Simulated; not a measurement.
# O4VLa2, LDA: a self-consistent calculation at fixed positions

Program: an electronic-structure code (development build), plane waves with its own PAW datasets. The cell is a known structure type with other elements put in, at an estimated volume. It was generated, and needn't be a real material.

## Input

Lengths are in Å, energies in eV and positions fractional. Keys for the starting density, mixing and convergence are left out.

```yaml
crystal:
  lattice:
    - [-2.67595732, 2.69790398, 0.0]
    - [2.67595732, 0.0, 6.56893962]
    - [2.67595732, 2.69790398, 0.0]
  atoms:
    - { symbol: O, position: [0.0, 0.0, 0.5] }
    - { symbol: O, position: [0.5, 0.0, 0.0] }
    - { symbol: O, position: [0.182, 0.364, 0.818] }
    - { symbol: O, position: [0.818, 0.636, 0.182] }
    - { symbol: V, position: [0.0, 0.0, 0.0] }
    - { symbol: La, position: [0.362, 0.724, 0.638] }
    - { symbol: La, position: [0.638, 0.276, 0.362] }
kpoints:
  mp_grid: { grid: [5, 3, 5], shift: [0.0, 0.5, 0.0] }
magnetization:
  spin_polarized: false
scf:
  occupations: { method: fermi_dirac, width: 0.0619 }
  lower_state_search: "off"
hamiltonian:
  pseudopotentials: { kind: paw }
  xc: lda
basis:
  ecutwfc: 420
```

## Result

- Free energy: -17244.4828 eV per cell, -2463.4975 eV per atom (its zero depends on the PAW datasets)
- Energy extrapolated to zero smearing: -17244.4650 eV per cell
- Valence electrons: 59
- k-points at the start of the run: 24
- Spin: not polarised

Electrons near each atom are the smooth valence density's integral over a sphere (radii in Å: O 0.95, V 1.40, La 1.40). The spheres may overlap, only waves up to 11 Å⁻¹ are summed, and the values aren't ionic charges.

| Atom | Electrons |
|---|---|
| O 1 | 5.77 |
| O 2 | 5.77 |
| O 3 | 5.57 |
| O 4 | 5.57 |
| V 5 | 13.37 |
| La 6 | 8.26 |
| La 7 | 8.26 |

Long-wave Fourier components of the smooth valence density, as its integral over the cell times exp(-iG·r), in electrons:

| h k l | d, Å | Re | Im |
|---|---|---|---|
| 0 1 0 | 6.569 | 12.7 | 0.00 |
| 0 0 1 | 3.650 | 6.61 | 0.00 |
| 0 1 1 | 3.650 | 6.61 | 0.00 |
| 1 0 0 | 3.650 | 6.61 | 0.00 |
| 1 -1 0 | 3.650 | 6.61 | 0.00 |
| 0 2 0 | 3.284 | 8.17 | 0.00 |
| 0 1 -1 | 2.870 | 6.14 | 0.00 |
| 0 2 1 | 2.870 | 6.14 | 0.00 |
| 1 1 0 | 2.870 | 6.14 | 0.00 |
| 1 -2 0 | 2.870 | 6.14 | 0.00 |
| 1 0 1 | 2.698 | 14.4 | 0.00 |
| 1 -1 -1 | 2.676 | 14.2 | 0.00 |
| 1 1 1 | 2.496 | -6.62 | 0.00 |
| 1 -1 1 | 2.496 | -6.62 | 0.00 |

This state isn't known to be the ground state.
